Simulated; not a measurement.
# Pt8EuB2, PBE: a self-consistent calculation at fixed positions

Program: an electronic-structure code (development build), plane waves with its own PAW datasets. The cell is a crystal's, with a point defect. It was generated, and needn't be a real material.

## Input

Lengths are in Å, energies in eV and positions fractional. Keys for the starting density, mixing and convergence are left out.

```yaml
crystal:
  lattice:
    - [2.721672, 4.749284, 0.046113]
    - [-2.788399, 4.787809, -0.011962]
    - [0.076926, 0.026117, 7.224354]
  atoms:
    - { symbol: Pt, position: [0.496569, 0.504921, 0.293839] }
    - { symbol: Pt, position: [0.521328, 0.953235, 0.305724] }
    - { symbol: Pt, position: [0.012317, 0.475149, 0.314871] }
    - { symbol: Pt, position: [0.981482, 0.524344, 0.690058] }
    - { symbol: Pt, position: [0.460985, 0.000933, 0.713299] }
    - { symbol: Pt, position: [0.486611, 0.506129, 0.657303] }
    - { symbol: Eu, position: [0.983988, 0.02737, 0.438785] }
    - { symbol: Pt, position: [0.352659, 0.366175, 0.984167] }
    - { symbol: Pt, position: [0.619168, 0.671042, 0.969154] }
    - { symbol: B, position: [0.382641, 0.297587, 0.501824] }
    - { symbol: B, position: [0.591088, 0.714564, 0.498772] }
kpoints:
  mp_grid: { grid: [4, 4, 3], shift: [0.0, 0.5, 0.0] }
magnetization:
  spin_polarized: false
scf:
  occupations: { method: fermi_dirac }
  lower_state_search: "off"
hamiltonian:
  pseudopotentials: { kind: paw }
  xc: pbe
basis:
  ecutwfc: 420
```

## Result

- Free energy: -109256.4059 eV per cell, -9932.4005 eV per atom (its zero depends on the PAW datasets)
- Energy extrapolated to zero smearing: -109255.8656 eV per cell
- Valence electrons: 167
- k-points at the start of the run: 24
- Spin: not polarised

Electrons near each atom are the smooth valence density's integral over a sphere (radii in Å: Pt 1.40, Eu 1.40, B 1.15). The spheres may overlap, only waves up to 11 Å⁻¹ are summed, and the values aren't ionic charges.

| Atom | Electrons |
|---|---|
| Pt 1 | 17.45 |
| Pt 2 | 17.52 |
| Pt 3 | 17.19 |
| Pt 4 | 17.13 |
| Pt 5 | 17.38 |
| Pt 6 | 17.68 |
| Eu 7 | 14.87 |
| Pt 8 | 16.91 |
| Pt 9 | 17.02 |
| B 10 | 3.57 |
| B 11 | 4.08 |

Long-wave Fourier components of the smooth valence density, as its integral over the cell times exp(-iG·r), in electrons:

| h k l | d, Å | Re | Im |
|---|---|---|---|
| 0 0 1 | 7.223 | -22.0 | -2.14 |
| 0 1 0 | 4.800 | -34.3 | 4.84 |
| 1 1 0 | 4.768 | -23.5 | -6.68 |
| 1 0 0 | 4.741 | -38.2 | -3.25 |
| 0 1 -1 | 4.025 | -9.21 | 5.77 |
| 1 0 1 | 4.004 | -14.3 | -7.33 |
| 1 1 1 | 3.993 | -8.75 | -4.84 |
| 0 1 1 | 3.970 | -13.4 | -2.06 |
| 1 1 -1 | 3.966 | -8.41 | 10.1 |
| 1 0 -1 | 3.924 | -19.8 | 3.47 |
| 0 0 2 | 3.611 | -18.4 | 13.2 |
| 0 1 -2 | 2.906 | 5.49 | -11.7 |
| 1 0 2 | 2.904 | 3.50 | 5.07 |
| 1 1 2 | 2.889 | 23.7 | 2.31 |

This state isn't known to be the ground state.
